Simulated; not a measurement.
# Ca4Cd2Sb4, PBE: a self-consistent calculation at fixed positions

Program: an electronic-structure code (development build), plane waves with its own PAW datasets. The cell is a known structure type with other elements put in, at an estimated volume. It was generated, and needn't be a real material.

## Input

Lengths are in Å, energies in eV and positions fractional. Keys for the starting density, mixing and convergence are left out.

```yaml
crystal:
  lattice:
    - [4.445469, 0.0, 0.0]
    - [2.222735, -8.517682, 0.0]
    - [0.0, 0.0, -7.46502]
  atoms:
    - { symbol: Ca, position: [0.2991, 0.4018, 0.42792] }
    - { symbol: Ca, position: [0.7009, 0.5982, 0.92792] }
    - { symbol: Ca, position: [0.46511, 0.06978, 0.76894] }
    - { symbol: Ca, position: [0.53489, 0.93022, 0.26894] }
    - { symbol: Cd, position: [0.09901, 0.80198, 0.60833] }
    - { symbol: Cd, position: [0.90099, 0.19802, 0.10833] }
    - { symbol: Sb, position: [0.06242, 0.87516, 0.97878] }
    - { symbol: Sb, position: [0.93758, 0.12484, 0.47878] }
    - { symbol: Sb, position: [0.32034, 0.35932, 0.0047] }
    - { symbol: Sb, position: [0.67966, 0.64068, 0.5047] }
kpoints:
  mp_grid: { grid: [4, 2, 3], shift: [0.5, 0.0, 0.0] }
magnetization:
  spin_polarized: false
scf:
  occupations: { method: fermi_dirac, width: 0.0411 }
  lower_state_search: "off"
hamiltonian:
  pseudopotentials: { kind: paw }
  xc: pbe
basis:
  ecutwfc: 420
```

## Result

- Free energy: -49721.8805 eV per cell, -4972.1881 eV per atom (its zero depends on the PAW datasets)
- Energy extrapolated to zero smearing: -49721.8805 eV per cell
- Valence electrons: 140
- k-points at the start of the run: 8
- Spin: not polarised

Electrons near each atom are the smooth valence density's integral over a sphere (radii in Å: Ca 1.40, Cd 1.40, Sb 1.40). The spheres may overlap, only waves up to 11 Å⁻¹ are summed, and the values aren't ionic charges.

| Atom | Electrons |
|---|---|
| Ca 1 | 8.42 |
| Ca 2 | 8.42 |
| Ca 3 | 8.49 |
| Ca 4 | 8.49 |
| Cd 5 | 18.87 |
| Cd 6 | 18.87 |
| Sb 7 | 13.28 |
| Sb 8 | 13.28 |
| Sb 9 | 13.32 |
| Sb 10 | 13.32 |

Long-wave Fourier components of the smooth valence density, as the integral over the cell of the density times exp(-iG·r), in electrons:

| h k l | d, Å | Re | Im |
|---|---|---|---|
| 0 1 0 | 8.518 | 15.8 | 0.00 |
| 0 1 1 | 5.614 | -21.1 | -20.1 |
| 0 1 -1 | 5.614 | 21.1 | -20.1 |
| 1 0 0 | 4.301 | 19.3 | 0.00 |
| 1 1 0 | 4.301 | 19.3 | 0.00 |
| 0 2 0 | 4.259 | -16.3 | 0.00 |
| 0 0 2 | 3.732 | 42.9 | -12.1 |
| 1 0 1 | 3.727 | 8.99 | -2.33 |
| 1 0 -1 | 3.727 | -8.99 | -2.33 |
| 1 1 1 | 3.727 | -8.99 | 2.34 |
| 1 1 -1 | 3.727 | 8.99 | 2.34 |
| 0 2 1 | 3.699 | 1.59 | 14.7 |
| 0 2 -1 | 3.699 | -1.59 | 14.7 |
| 1 2 0 | 3.500 | 18.7 | 0.00 |

This state isn't known to be the ground state.
